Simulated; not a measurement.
# YSi2, PBEsol: a self-consistent calculation at fixed positions

Program: an electronic-structure code (development build), plane waves with its own PAW datasets. The cell is a known structure type with other elements put in, at an estimated volume. It was generated, and needn't be a real material.

## Input

Lengths are in Å, energies in eV and positions fractional. Keys for the starting density, mixing and convergence are left out.

```yaml
crystal:
  lattice:
    - [3.91175, 0.0, 0.0]
    - [-1.955875, 3.387676, 0.0]
    - [0.0, 0.0, 4.923047]
  atoms:
    - { symbol: "Y", position: [0.0, 0.0, 0.0] }
    - { symbol: Si, position: [0.3333, 0.6667, 0.406] }
    - { symbol: Si, position: [0.6667, 0.3333, 0.594] }
kpoints:
  mp_grid: { grid: [5, 5, 4], shift: [0.0, 0.0, 0.5] }
magnetization:
  spin_polarized: false
scf:
  occupations: { method: methfessel_paxton, width: 0.1516 }
  lower_state_search: "off"
hamiltonian:
  pseudopotentials: { kind: paw }
  xc: pbesol
basis:
  ecutwfc: 420
```

## Result

- Free energy: -5039.1418 eV per cell, -1679.7139 eV per atom (its zero depends on the PAW datasets)
- Energy extrapolated to zero smearing: -5039.1399 eV per cell
- Valence electrons: 19
- k-points at the start of the run: 30
- Spin: not polarised

Electrons near each atom are the smooth valence density's integral over a sphere (radii in Å: Y 1.40, Si 1.40). The spheres may overlap, only waves up to 11 Å⁻¹ are summed, and the values aren't ionic charges.

| Atom | Electrons |
|---|---|
| Y 1 | 8.84 |
| Si 2 | 3.39 |
| Si 3 | 3.39 |

Long-wave Fourier components of the smooth valence density, as its integral over the cell times exp(-iG·r), in electrons:

| h k l | d, Å | Re | Im |
|---|---|---|---|
| 0 0 1 | 4.923 | 3.79 | 0.00 |
| 1 0 0 | 3.388 | 4.43 | 0.00 |
| 0 1 0 | 3.388 | 4.43 | 0.00 |
| 1 -1 0 | 3.388 | 4.43 | 0.00 |
| 0 1 1 | 2.791 | 6.26 | 0.00 |
| 0 1 -1 | 2.791 | 4.60 | 0.00 |
| 1 0 1 | 2.791 | 4.60 | 0.00 |
| 1 0 -1 | 2.791 | 6.26 | 0.00 |
| 1 -1 1 | 2.791 | 6.26 | 0.00 |
| 1 -1 -1 | 2.791 | 4.60 | 0.00 |
| 0 0 2 | 2.462 | 4.40 | 0.00 |
| 1 0 2 | 1.991 | 2.85 | 0.00 |
| 1 0 -2 | 1.991 | 2.90 | 0.00 |
| 0 1 2 | 1.991 | 2.90 | 0.00 |

This state isn't known to be the ground state.
